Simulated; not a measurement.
# GaHGeCa, a composed functional: a self-consistent calculation at fixed positions

Program: an electronic-structure code (development build), plane waves with its own PAW datasets. The cell is strained, with displaced atoms. It was generated, and needn't be a real material.

## Input

Lengths are in Å, energies in eV and positions fractional. Keys for the starting density, mixing and convergence are left out.

```yaml
crystal:
  lattice:
    - [2.128019, 3.591148, -0.072898]
    - [-2.067322, 3.556105, -0.037322]
    - [-0.041135, -0.073579, 4.728143]
  atoms:
    - { symbol: Ga, position: [0.695264, 0.604748, 0.550951] }
    - { symbol: H, position: [0.661413, 0.649742, 0.933206] }
    - { symbol: Ge, position: [0.349116, 0.285015, 0.418814] }
    - { symbol: Ca, position: [0.029263, 0.982861, 0.004783] }
kpoints:
  mp_grid: { grid: [3, 3, 3], shift: [0, 0, 0] }
magnetization:
  spin_polarized: false
scf:
  occupations: { method: fermi_dirac, width: 0.0371 }
hamiltonian:
  pseudopotentials: { kind: paw }
  xc:
    exchange: pbe
    correlation: pbe
    exx: { coeff: 0.449, omega: 0.321 }
basis:
  ecutwfc: 420
```

## Result

The hybrid ran on the mesh above. Its free energy and density were then corrected to a 5×5×4 mesh, by adding the change that a PBE run showed between the two meshes.

- Free energy: -9916.4552 eV per cell, -2479.1138 eV per atom (its zero depends on the PAW datasets)
- Valence electrons: 38
- k-points at the start of the run: 14
- Spin: not polarised

Electrons near each atom are the smooth valence density's integral over a sphere (radii in Å: Ga 1.40, H 0.66, Ge 1.40, Ca 1.40). The spheres may overlap, only waves up to 11 Å⁻¹ are summed, and the values aren't ionic charges.

| Atom | Electrons |
|---|---|
| Ga 1 | 12.19 |
| H 2 | 0.67 |
| Ge 3 | 13.11 |
| Ca 4 | 8.37 |

Long-wave Fourier components of the smooth valence density, as its integral over the cell times exp(-iG·r), in electrons:

| h k l | d, Å | Re | Im |
|---|---|---|---|
| 0 0 1 | 4.726 | -12.5 | -2.23 |
| 1 0 0 | 3.643 | -3.83 | 0.11 |
| 0 1 0 | 3.591 | -4.38 | -3.09 |
| 1 1 0 | 3.572 | -4.21 | -2.67 |
| 1 0 -1 | 2.929 | 19.5 | -3.15 |
| 1 1 -1 | 2.893 | 6.85 | -1.12 |
| 0 1 -1 | 2.861 | 19.8 | 5.49 |
| 0 1 1 | 2.858 | 6.91 | 2.43 |
| 1 0 1 | 2.844 | 5.82 | -0.24 |
| 1 1 1 | 2.808 | 19.2 | 2.80 |
| 0 0 2 | 2.363 | 15.5 | 2.49 |
| 1 -1 0 | 2.097 | 17.2 | -7.96 |
| 2 1 0 | 2.086 | 18.8 | 0.12 |
| 1 2 0 | 2.056 | 16.5 | 7.84 |

This state isn't known to be the ground state.
